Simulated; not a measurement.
# W2Mg2, r2SCAN: a self-consistent calculation at fixed positions

Program: an electronic-structure code (development build), plane waves with its own PAW datasets. The cell is strained, with displaced atoms. It was generated, and needn't be a real material.

## Input

Lengths are in Å, energies in eV and positions fractional. Keys for the starting density, mixing and convergence are left out.

```yaml
crystal:
  lattice:
    - [4.830222, -0.066774, -0.075789]
    - [-0.080757, 5.883441, -0.048027]
    - [-0.050425, -0.042152, 4.907825]
  atoms:
    - { symbol: W, position: [0.960091, 0.140313, 0.277311] }
    - { symbol: W, position: [0.016019, 0.884398, 0.868796] }
    - { symbol: Mg, position: [0.52033, 0.583944, 0.165251] }
    - { symbol: Mg, position: [0.563158, 0.328575, 0.808288] }
kpoints:
  mp_grid: { grid: [4, 3, 4], shift: [0.5, 0.5, 0.5] }
magnetization:
  spin_polarized: false
scf:
  occupations: { method: gaussian, width: 0.0334 }
  lower_state_search: "off"
hamiltonian:
  pseudopotentials: { kind: paw }
  xc: r2scan
basis:
  ecutwfc: 500
```

## Result

- Free energy: -24636.4139 eV per cell, -6159.1035 eV per atom (its zero depends on the PAW datasets)
- Energy extrapolated to zero smearing: -24636.4122 eV per cell
- Valence electrons: 48
- k-points at the start of the run: 24
- Spin: not polarised

Electrons near each atom are the smooth valence density's integral over a sphere (radii in Å: W 1.40, Mg 1.40). The spheres may overlap, only waves up to 11 Å⁻¹ are summed, and the values aren't ionic charges.

| Atom | Electrons |
|---|---|
| W 1 | 11.98 |
| W 2 | 11.99 |
| Mg 3 | 8.77 |
| Mg 4 | 8.76 |

Long-wave Fourier components of the smooth valence density, as its integral over the cell times exp(-iG·r), in electrons:

| h k l | d, Å | Re | Im |
|---|---|---|---|
| 0 1 0 | 5.881 | 4.38 | -4.61 |
| 0 0 1 | 4.906 | 13.0 | -2.16 |
| 1 0 0 | 4.828 | 4.89 | 5.94 |
| 0 1 -1 | 3.800 | 0.39 | 3.14 |
| 1 -1 0 | 3.784 | 18.0 | -3.13 |
| 0 1 1 | 3.736 | -2.55 | 6.24 |
| 1 1 0 | 3.682 | 26.4 | 0.11 |
| 1 0 -1 | 3.487 | -2.64 | 2.67 |
| 1 0 1 | 3.397 | -1.17 | -1.27 |
| 1 -1 -1 | 3.010 | -12.5 | -1.41 |
| 1 1 -1 | 2.989 | 22.8 | 4.13 |
| 1 -1 1 | 2.982 | 25.3 | -10.1 |
| 0 2 0 | 2.941 | -0.58 | -0.14 |
| 1 1 1 | 2.902 | -6.79 | 1.62 |

This state isn't known to be the ground state.
